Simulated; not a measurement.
# CrCaF6, r2SCAN: a self-consistent calculation at fixed positions

Program: an electronic-structure code (development build), plane waves with its own PAW datasets. The cell matches entry 1525280 of the Crystallography Open Database, at 1.003 times its volume per atom.

## Input

Lengths are in Å, energies in eV and positions fractional. Keys for the starting density, mixing and convergence are left out.

```yaml
crystal:
  lattice:
    - [2.6707655, 1.54196666, 4.72256008]
    - [-2.6707655, 1.54196666, 4.72256008]
    - [0.0, -3.08393332, 4.72256008]
  atoms:
    - { symbol: Cr, position: [0.0, 0.0, 0.0] }
    - { symbol: Ca, position: [0.5, 0.5, 0.5] }
    - { symbol: F, position: [0.22, 0.63, 0.925] }
    - { symbol: F, position: [0.925, 0.22, 0.63] }
    - { symbol: F, position: [0.63, 0.925, 0.22] }
    - { symbol: F, position: [0.78, 0.37, 0.075] }
    - { symbol: F, position: [0.075, 0.78, 0.37] }
    - { symbol: F, position: [0.37, 0.075, 0.78] }
kpoints:
  mp_grid: { grid: [4, 4, 4], shift: [0.5, 0.5, 0.5] }
magnetization:
  spin_polarized: true
scf:
  occupations: { method: fermi_dirac, width: 0.1248 }
hamiltonian:
  pseudopotentials: { kind: paw }
  xc: r2scan
basis:
  ecutwfc: 500
```

## Result

- Free energy: -10071.7208 eV per cell, -1258.9651 eV per atom (its zero depends on the PAW datasets)
- Energy extrapolated to zero smearing: -10071.6930 eV per cell
- Valence electrons: 66
- k-points at the start of the run: 12
- Spin: collinear
- Total spin moment of the cell: about 2.0 μB

Electrons near each atom are the smooth valence density's integral over a sphere (radii in Å: Cr 1.40, Ca 1.40, F 0.96). The spheres may overlap, only waves up to 11 Å⁻¹ are summed, and the values aren't ionic charges. The spin moments are the program's own, from other spheres that don't overlap.

| Atom | Electrons | Spin moment, μB |
|---|---|---|
| Cr 1 | 14.19 | 1.73 |
| Ca 2 | 8.45 | 0.00 |
| F 3 | 6.72 | 0.00 |
| F 4 | 6.72 | 0.00 |
| F 5 | 6.72 | 0.00 |
| F 6 | 6.72 | 0.00 |
| F 7 | 6.72 | 0.00 |
| F 8 | 6.72 | 0.00 |

Long-wave Fourier components of the smooth valence density, as its integral over the cell times exp(-iG·r), in electrons:

| h k l | d, Å | Re | Im |
|---|---|---|---|
| 1 1 1 | 4.723 | 9.88 | 0.00 |
| 0 0 1 | 4.397 | 8.75 | 0.00 |
| 0 1 0 | 4.397 | 8.75 | 0.00 |
| 1 0 0 | 4.397 | 8.75 | 0.00 |
| 1 0 1 | 3.873 | 20.1 | 0.00 |
| 1 1 0 | 3.873 | 20.1 | 0.00 |
| 0 1 1 | 3.873 | 20.1 | 0.00 |
| 1 1 2 | 2.812 | 12.6 | 0.00 |
| 2 1 1 | 2.812 | 12.6 | 0.00 |
| 1 2 1 | 2.812 | 12.6 | 0.00 |
| 1 0 -1 | 2.671 | -0.91 | 0.00 |
| 1 -1 0 | 2.671 | -0.91 | 0.00 |
| 0 1 -1 | 2.671 | -0.91 | 0.00 |
| 1 2 2 | 2.416 | 0.20 | 0.00 |

This state isn't known to be the ground state.
